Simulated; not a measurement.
# NaIn3, a composed functional: a self-consistent calculation at fixed positions

Program: an electronic-structure code (development build), plane waves with its own PAW datasets. The cell is a known structure type with other elements put in, at an estimated volume. It was generated, and needn't be a real material.

## Input

Lengths are in Å, energies in eV and positions fractional. Keys for the starting density, mixing and convergence are left out.

```yaml
crystal:
  lattice:
    - [4.69446, 0.0, 0.0]
    - [0.0, 4.69446, 0.0]
    - [0.0, 0.0, 4.69446]
  atoms:
    - { symbol: Na, position: [0.0, 0.0, 0.0] }
    - { symbol: In, position: [0.0, 0.5, 0.5] }
    - { symbol: In, position: [0.5, 0.0, 0.5] }
    - { symbol: In, position: [0.5, 0.5, 0.0] }
kpoints:
  mp_grid: { grid: [4, 4, 4], shift: [0.0, 0.0, 0.0] }
magnetization:
  spin_polarized: false
scf:
  occupations: { method: fermi_dirac }
  lower_state_search: "off"
hamiltonian:
  pseudopotentials: { kind: paw }
  xc: { exchange: slater, correlation: vwn5 }
basis:
  ecutwfc: 420
```

## Result

- Free energy: -17840.2714 eV per cell, -4460.0679 eV per atom (its zero depends on the PAW datasets)
- Energy extrapolated to zero smearing: -17840.2508 eV per cell
- Valence electrons: 48
- k-points at the start of the run: 10
- Spin: not polarised

Electrons near each atom are the smooth valence density's integral over a sphere (radii in Å: Na 1.40, In 1.40). The spheres may overlap, only waves up to 11 Å⁻¹ are summed, and the values aren't ionic charges.

| Atom | Electrons |
|---|---|
| Na 1 | 8.32 |
| In 2 | 11.41 |
| In 3 | 11.41 |
| In 4 | 11.41 |

Long-wave Fourier components of the smooth valence density, as its integral over the cell times exp(-iG·r), in electrons:

| h k l | d, Å | Re | Im |
|---|---|---|---|
| 0 0 1 | 4.694 | -2.43 | 0.00 |
| 0 1 0 | 4.694 | -2.43 | 0.00 |
| 1 0 0 | 4.694 | -2.43 | 0.00 |
| 0 1 1 | 3.320 | -1.32 | 0.00 |
| 0 1 -1 | 3.320 | -1.32 | 0.00 |
| 1 0 1 | 3.320 | -1.32 | 0.00 |
| 1 0 -1 | 3.320 | -1.32 | 0.00 |
| 1 1 0 | 3.320 | -1.32 | 0.00 |
| 1 -1 0 | 3.320 | -1.32 | 0.00 |
| 1 1 1 | 2.710 | 26.9 | 0.00 |
| 1 1 -1 | 2.710 | 26.9 | 0.00 |
| 1 -1 1 | 2.710 | 26.9 | 0.00 |
| 1 -1 -1 | 2.710 | 26.9 | 0.00 |
| 0 0 2 | 2.347 | 23.4 | 0.00 |

This state isn't known to be the ground state.
